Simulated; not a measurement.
# TmS2Rb, PBE: a self-consistent calculation at fixed positions

Program: an electronic-structure code (development build), plane waves with its own PAW datasets. The cell matches entry 4030788 of the Crystallography Open Database, at 1.026 times its volume per atom.

## Input

Lengths are in Å, energies in eV and positions fractional. Keys for the starting density, mixing and convergence are left out.

```yaml
crystal:
  lattice:
    - [2.027544, 3.511807, 0.0]
    - [-2.027544, 3.511807, 0.0]
    - [-2.027544, 1.170599, 7.679117]
  atoms:
    - { symbol: Tm, position: [0.5, 0.0, 0.5] }
    - { symbol: S, position: [0.2305, 0.539, 0.6915] }
    - { symbol: S, position: [0.7695, 0.461, 0.3085] }
    - { symbol: Rb, position: [0.0, 0.0, 0.0] }
kpoints:
  mp_grid: { grid: [5, 5, 3], shift: [0.0, 0.5, 0.0] }
magnetization:
  spin_polarized: false
scf:
  occupations: { method: fermi_dirac }
  lower_state_search: "off"
hamiltonian:
  pseudopotentials: { kind: paw }
  xc: pbe
basis:
  ecutwfc: 420
```

## Result

- Free energy: -17989.3384 eV per cell, -4497.3346 eV per atom (its zero depends on the PAW datasets)
- Energy extrapolated to zero smearing: -17989.1249 eV per cell
- Valence electrons: 44
- k-points at the start of the run: 24
- Spin: not polarised

Electrons near each atom are the smooth valence density's integral over a sphere (radii in Å: Tm 1.40, S 1.32, Rb 1.40). The spheres may overlap, only waves up to 11 Å⁻¹ are summed, and the values aren't ionic charges.

| Atom | Electrons |
|---|---|
| Tm 1 | 20.78 |
| S 2 | 5.32 |
| S 3 | 5.32 |
| Rb 4 | 7.49 |

Long-wave Fourier components of the smooth valence density, as its integral over the cell times exp(-iG·r), in electrons:

| h k l | d, Å | Re | Im |
|---|---|---|---|
| 0 0 1 | 7.679 | -17.5 | 0.00 |
| 0 0 2 | 3.840 | 17.4 | 0.00 |
| 1 0 0 | 3.472 | -11.1 | 0.00 |
| 0 1 1 | 3.472 | -11.1 | 0.00 |
| 1 1 0 | 3.472 | -11.1 | 0.00 |
| 1 0 -1 | 3.359 | 15.2 | 0.00 |
| 1 1 1 | 3.359 | 15.2 | 0.00 |
| 0 1 0 | 3.359 | 15.2 | 0.00 |
| 1 0 1 | 2.998 | 24.6 | 0.00 |
| 0 1 2 | 2.998 | 24.6 | 0.00 |
| 1 1 -1 | 2.998 | 24.6 | 0.00 |
| 1 0 -2 | 2.793 | -8.61 | 0.00 |
| 0 1 -1 | 2.793 | -8.61 | 0.00 |
| 1 1 2 | 2.793 | -8.61 | 0.00 |

This state isn't known to be the ground state.
